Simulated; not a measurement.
# Ru4Se8, r2SCAN: a self-consistent calculation at fixed positions

Program: an electronic-structure code (development build), plane waves with its own PAW datasets. The cell is strained, with displaced atoms. It was generated, and needn't be a real material.

## Input

Lengths are in Å, energies in eV and positions fractional. Keys for the starting density, mixing and convergence are left out.

```yaml
crystal:
  lattice:
    - [5.903519, 0.099407, 0.009281]
    - [0.099407, 5.784566, 0.23671]
    - [0.009281, 0.23671, 5.708827]
  atoms:
    - { symbol: Ru, position: [0.998596, 0.999537, 0.970549] }
    - { symbol: Ru, position: [0.512973, 0.996828, 0.511251] }
    - { symbol: Ru, position: [0.498598, 0.502832, 0.969545] }
    - { symbol: Ru, position: [0.007295, 0.49075, 0.499648] }
    - { symbol: Se, position: [0.387701, 0.383934, 0.387379] }
    - { symbol: Se, position: [0.123337, 0.621131, 0.876681] }
    - { symbol: Se, position: [0.874031, 0.123718, 0.624954] }
    - { symbol: Se, position: [0.60079, 0.866032, 0.132858] }
    - { symbol: Se, position: [0.602376, 0.628075, 0.599605] }
    - { symbol: Se, position: [0.882137, 0.346995, 0.12277] }
    - { symbol: Se, position: [0.109964, 0.907974, 0.38087] }
    - { symbol: Se, position: [0.379385, 0.11703, 0.868239] }
kpoints:
  mp_grid: { grid: [3, 3, 3], shift: [0.5, 0.5, 0.5] }
magnetization:
  spin_polarized: false
scf:
  occupations: { method: fermi_dirac }
  lower_state_search: "off"
hamiltonian:
  pseudopotentials: { kind: paw }
  xc: r2scan
basis:
  ecutwfc: 500
```

## Result

- Free energy: -67390.6255 eV per cell, -5615.8855 eV per atom (its zero depends on the PAW datasets)
- Energy extrapolated to zero smearing: -67390.6226 eV per cell
- Valence electrons: 192
- k-points at the start of the run: 14
- Spin: not polarised

Electrons near each atom are the smooth valence density's integral over a sphere (radii in Å: Ru 1.40, Se 1.40). The spheres may overlap, only waves up to 11 Å⁻¹ are summed, and the values aren't ionic charges.

| Atom | Electrons |
|---|---|
| Ru 1 | 15.81 |
| Ru 2 | 15.88 |
| Ru 3 | 15.63 |
| Ru 4 | 15.52 |
| Se 5 | 15.46 |
| Se 6 | 15.43 |
| Se 7 | 15.78 |
| Se 8 | 15.33 |
| Se 9 | 15.74 |
| Se 10 | 15.35 |
| Se 11 | 15.33 |
| Se 12 | 15.45 |

Long-wave Fourier components of the smooth valence density, as its integral over the cell times exp(-iG·r), in electrons:

| h k l | d, Å | Re | Im |
|---|---|---|---|
| 1 0 0 | 5.901 | -2.31 | -0.87 |
| 0 1 0 | 5.767 | 3.11 | -2.42 |
| 0 0 1 | 5.694 | -3.70 | 5.56 |
| 0 1 1 | 4.230 | 0.39 | 0.59 |
| 1 1 0 | 4.196 | 4.76 | -3.48 |
| 1 0 1 | 4.100 | 4.54 | -2.22 |
| 1 0 -1 | 4.095 | -0.24 | -1.47 |
| 1 -1 0 | 4.056 | 1.85 | 8.10 |
| 0 1 -1 | 3.895 | 0.44 | 0.06 |
| 1 1 1 | 3.480 | 4.51 | 1.15 |
| 1 -1 -1 | 3.397 | 2.38 | -1.41 |
| 1 1 -1 | 3.284 | 12.8 | -2.73 |
| 1 -1 1 | 3.218 | 4.81 | -1.25 |
| 2 0 0 | 2.950 | 49.7 | -1.22 |

This state isn't known to be the ground state.
